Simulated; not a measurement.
# Sr2As2Ag2, PBE: a self-consistent calculation at fixed positions

Program: an electronic-structure code (development build), plane waves with its own PAW datasets. The cell is a known structure type with other elements put in, then strained and with its atoms displaced. It was generated, and needn't be a real material.

## Input

Lengths are in Å, energies in eV and positions fractional. Keys for the starting density, mixing and convergence are left out.

```yaml
crystal:
  lattice:
    - [2.095947, 3.734133, -0.11752]
    - [-2.254788, 3.82584, -0.017335]
    - [-0.179849, -0.139769, 7.863716]
  atoms:
    - { symbol: Sr, position: [0.008369, 0.014031, 0.005412] }
    - { symbol: Sr, position: [0.949053, 0.018915, 0.49387] }
    - { symbol: As, position: [0.374972, 0.32188, 0.268502] }
    - { symbol: As, position: [0.679834, 0.663026, 0.748103] }
    - { symbol: Ag, position: [0.304441, 0.364322, 0.749338] }
    - { symbol: Ag, position: [0.632357, 0.678819, 0.243242] }
kpoints:
  mp_grid: { grid: [5, 5, 3], shift: [0.0, 0.0, 0.5] }
magnetization:
  spin_polarized: false
scf:
  occupations: { method: fermi_dirac }
  lower_state_search: "off"
hamiltonian:
  pseudopotentials: { kind: paw }
  xc: pbe
basis:
  ecutwfc: 420
```

## Result

- Free energy: -31984.9461 eV per cell, -5330.8243 eV per atom (its zero depends on the PAW datasets)
- Energy extrapolated to zero smearing: -31984.9367 eV per cell
- Valence electrons: 88
- k-points at the start of the run: 38
- Spin: not polarised

Electrons near each atom are the smooth valence density's integral over a sphere (radii in Å: Sr 1.40, As 1.40, Ag 1.40). The spheres may overlap, only waves up to 11 Å⁻¹ are summed, and the values aren't ionic charges.

| Atom | Electrons |
|---|---|
| Sr 1 | 8.13 |
| Sr 2 | 8.19 |
| As 3 | 14.42 |
| As 4 | 14.36 |
| Ag 5 | 18.36 |
| Ag 6 | 18.35 |

Long-wave Fourier components of the smooth valence density, as the integral over the cell of the density times exp(-iG·r), in electrons:

| h k l | d, Å | Re | Im |
|---|---|---|---|
| 0 0 1 | 7.854 | -1.13 | -0.51 |
| 0 0 2 | 3.927 | -40.5 | 1.11 |
| 0 1 0 | 3.838 | -15.3 | 0.40 |
| 1 1 0 | 3.776 | -11.1 | 0.85 |
| 1 0 0 | 3.697 | -16.3 | 0.85 |
| 0 1 1 | 3.480 | 3.93 | -2.69 |
| 1 1 -1 | 3.453 | 5.60 | 0.90 |
| 1 0 -1 | 3.422 | -4.66 | -8.00 |
| 0 1 -1 | 3.418 | -3.08 | 6.22 |
| 1 1 1 | 3.354 | -4.85 | -7.84 |
| 1 0 1 | 3.272 | 6.21 | 6.48 |
| 0 1 2 | 2.776 | 33.3 | -2.68 |
| 1 1 -2 | 2.773 | 30.0 | 0.17 |
| 1 0 -2 | 2.773 | 28.5 | 2.24 |

This state isn't known to be the ground state.
